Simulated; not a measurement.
# Cl8Ba4, r2SCAN: a self-consistent calculation at fixed positions

Program: an electronic-structure code (development build), plane waves with its own PAW datasets. The cell is a known structure type with other elements put in, then strained and with its atoms displaced. It was generated, and needn't be a real material.

## Input

Lengths are in Å, energies in eV and positions fractional. Keys for the starting density, mixing and convergence are left out.

```yaml
crystal:
  lattice:
    - [8.188367, -0.001781, -0.000276]
    - [-0.001066, 4.899013, -0.000485]
    - [-0.000331, -0.00097, 9.810457]
  atoms:
    - { symbol: Cl, position: [0.022257, 0.280561, 0.802314] }
    - { symbol: Cl, position: [0.449681, 0.736786, 0.318157] }
    - { symbol: Cl, position: [0.51714, 0.160673, 0.677828] }
    - { symbol: Cl, position: [0.999215, 0.720136, 0.140908] }
    - { symbol: Ba, position: [0.222813, 0.22876, 0.128357] }
    - { symbol: Ba, position: [0.308445, 0.812843, 0.633992] }
    - { symbol: Ba, position: [0.755827, 0.333494, 0.404669] }
    - { symbol: Ba, position: [0.764116, 0.80193, 0.891142] }
    - { symbol: Cl, position: [0.136804, 0.275377, 0.437426] }
    - { symbol: Cl, position: [0.371896, 0.708393, 0.956532] }
    - { symbol: Cl, position: [0.601823, 0.256245, 0.077056] }
    - { symbol: Cl, position: [0.815136, 0.780253, 0.575244] }
kpoints:
  mp_grid: { grid: [3, 4, 2], shift: [0.5, 0.0, 0.0] }
magnetization:
  spin_polarized: false
scf:
  occupations: { method: gaussian, width: 0.0459 }
  lower_state_search: "off"
hamiltonian:
  pseudopotentials: { kind: paw }
  xc: r2scan
basis:
  ecutwfc: 500
```

## Result

- Free energy: -32558.7073 eV per cell, -2713.2256 eV per atom (its zero depends on the PAW datasets)
- Energy extrapolated to zero smearing: -32558.7073 eV per cell
- Valence electrons: 96
- k-points at the start of the run: 14
- Spin: not polarised

Electrons near each atom are the smooth valence density's integral over a sphere (radii in Å: Cl 1.28, Ba 1.40). The spheres may overlap, only waves up to 11 Å⁻¹ are summed, and the values aren't ionic charges.

| Atom | Electrons |
|---|---|
| Cl 1 | 6.20 |
| Cl 2 | 6.20 |
| Cl 3 | 6.36 |
| Cl 4 | 6.25 |
| Ba 5 | 7.30 |
| Ba 6 | 7.41 |
| Ba 7 | 7.30 |
| Ba 8 | 7.27 |
| Cl 9 | 6.23 |
| Cl 10 | 6.24 |
| Cl 11 | 6.23 |
| Cl 12 | 6.28 |

Long-wave Fourier components of the smooth valence density, as the integral over the cell of the density times exp(-iG·r), in electrons:

| h k l | d, Å | Re | Im |
|---|---|---|---|
| 0 0 1 | 9.810 | 0.75 | 1.00 |
| 1 0 0 | 8.188 | -3.15 | -1.47 |
| 1 0 -1 | 6.287 | 2.95 | -1.35 |
| 1 0 1 | 6.286 | -4.10 | -3.23 |
| 0 0 2 | 4.905 | 5.20 | -4.95 |
| 0 1 0 | 4.899 | 1.02 | 0.78 |
| 0 1 -1 | 4.383 | 3.83 | -4.44 |
| 0 1 1 | 4.383 | -5.35 | 9.58 |
| 1 0 -2 | 4.208 | 7.45 | 1.42 |
| 1 0 2 | 4.208 | -7.76 | 6.04 |
| 1 -1 0 | 4.205 | -2.41 | 2.84 |
| 1 1 0 | 4.203 | -5.42 | -4.38 |
| 2 0 0 | 4.094 | -3.61 | 2.53 |
| 1 -1 1 | 3.865 | 0.00 | -2.20 |

This state isn't known to be the ground state.
